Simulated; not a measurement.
# Sr4Si4N8, a composed functional: a self-consistent calculation at fixed positions

Program: an electronic-structure code (development build), plane waves with its own PAW datasets. The cell is a known structure type with other elements put in, at an estimated volume, with no exact symmetry. It was generated, and needn't be a real material.

## Input

Lengths are in Å, energies in eV and positions fractional. Keys for the starting density, mixing and convergence are left out.

```yaml
crystal:
  lattice:
    - [5.91558764, -0.02585457, 0.01105786]
    - [-0.03151255, 7.21232107, -0.01172067]
    - [-2.16040859, 0.00136981, 4.98712793]
  atoms:
    - { symbol: Sr, position: [0.353907, 0.560278, 0.165252] }
    - { symbol: Sr, position: [0.62802, 0.107019, 0.299205] }
    - { symbol: Sr, position: [0.638311, 0.402205, 0.810577] }
    - { symbol: Sr, position: [0.316283, 0.93621, 0.648922] }
    - { symbol: Si, position: [0.097793, 0.120402, 0.015294] }
    - { symbol: Si, position: [0.932002, 0.64352, 0.479465] }
    - { symbol: Si, position: [0.922584, 0.838918, 0.951342] }
    - { symbol: Si, position: [0.098361, 0.359058, 0.548321] }
    - { symbol: "N", position: [0.24978, 0.602174, 0.573652] }
    - { symbol: "N", position: [0.751989, 0.074538, 0.923307] }
    - { symbol: "N", position: [0.790935, 0.403634, 0.381888] }
    - { symbol: "N", position: [0.212897, 0.902982, 0.108816] }
    - { symbol: "N", position: [0.231191, 0.232647, 0.364661] }
    - { symbol: "N", position: [0.826372, 0.733709, 0.120921] }
    - { symbol: "N", position: [0.793295, 0.791387, 0.617198] }
    - { symbol: "N", position: [0.260454, 0.262983, 0.894721] }
kpoints:
  mp_grid: { grid: [4, 3, 4], shift: [0.0, 0.0, 0.0] }
magnetization:
  spin_polarized: false
scf:
  occupations: { method: fermi_dirac }
  lower_state_search: "off"
hamiltonian:
  pseudopotentials: { kind: paw }
  xc:
    exchange: { pbe: { weight: 1.0, kappa: 0.997, mu: 0.2149 } }
    correlation: pbesol
basis:
  ecutwfc: 420
```

## Result

- Free energy: -19853.6349 eV per cell, -1240.8522 eV per atom (its zero depends on the PAW datasets)
- Energy extrapolated to zero smearing: -19853.6349 eV per cell
- Valence electrons: 96
- k-points at the start of the run: 26
- Spin: not polarised

Electrons near each atom are the smooth valence density's integral over a sphere (radii in Å: Sr 1.40, Si 1.40, N 1.02). The spheres may overlap, only waves up to 11 Å⁻¹ are summed, and the values aren't ionic charges.

| Atom | Electrons |
|---|---|
| Sr 1 | 8.14 |
| Sr 2 | 8.25 |
| Sr 3 | 8.16 |
| Sr 4 | 8.18 |
| Si 5 | 5.39 |
| Si 6 | 5.30 |
| Si 7 | 6.91 |
| Si 8 | 5.29 |
| N 9 | 5.04 |
| N 10 | 4.95 |
| N 11 | 5.11 |
| N 12 | 5.27 |
| N 13 | 5.05 |
| N 14 | 5.26 |
| N 15 | 5.15 |
| N 16 | 5.12 |

Long-wave Fourier components of the smooth valence density, as the integral over the cell of the density times exp(-iG·r), in electrons:

| h k l | d, Å | Re | Im |
|---|---|---|---|
| 0 1 0 | 7.212 | 1.04 | -2.54 |
| 1 0 0 | 5.432 | -2.98 | -3.01 |
| 0 0 1 | 4.991 | 0.58 | -2.29 |
| 1 0 -1 | 4.723 | -0.23 | 2.25 |
| 1 -1 0 | 4.359 | 1.49 | -6.44 |
| 1 1 0 | 4.320 | 1.00 | 6.05 |
| 0 1 -1 | 4.110 | 5.93 | -2.07 |
| 0 1 1 | 4.098 | 3.74 | 0.09 |
| 1 -1 -1 | 3.960 | 5.81 | -2.44 |
| 1 1 -1 | 3.942 | 3.63 | 2.98 |
| 0 2 0 | 3.606 | 0.78 | 1.22 |
| 1 0 1 | 3.112 | -0.77 | 0.86 |
| 1 -2 0 | 3.017 | -6.63 | -4.58 |
| 1 2 0 | 2.992 | -9.08 | 0.47 |

This state isn't known to be the ground state.
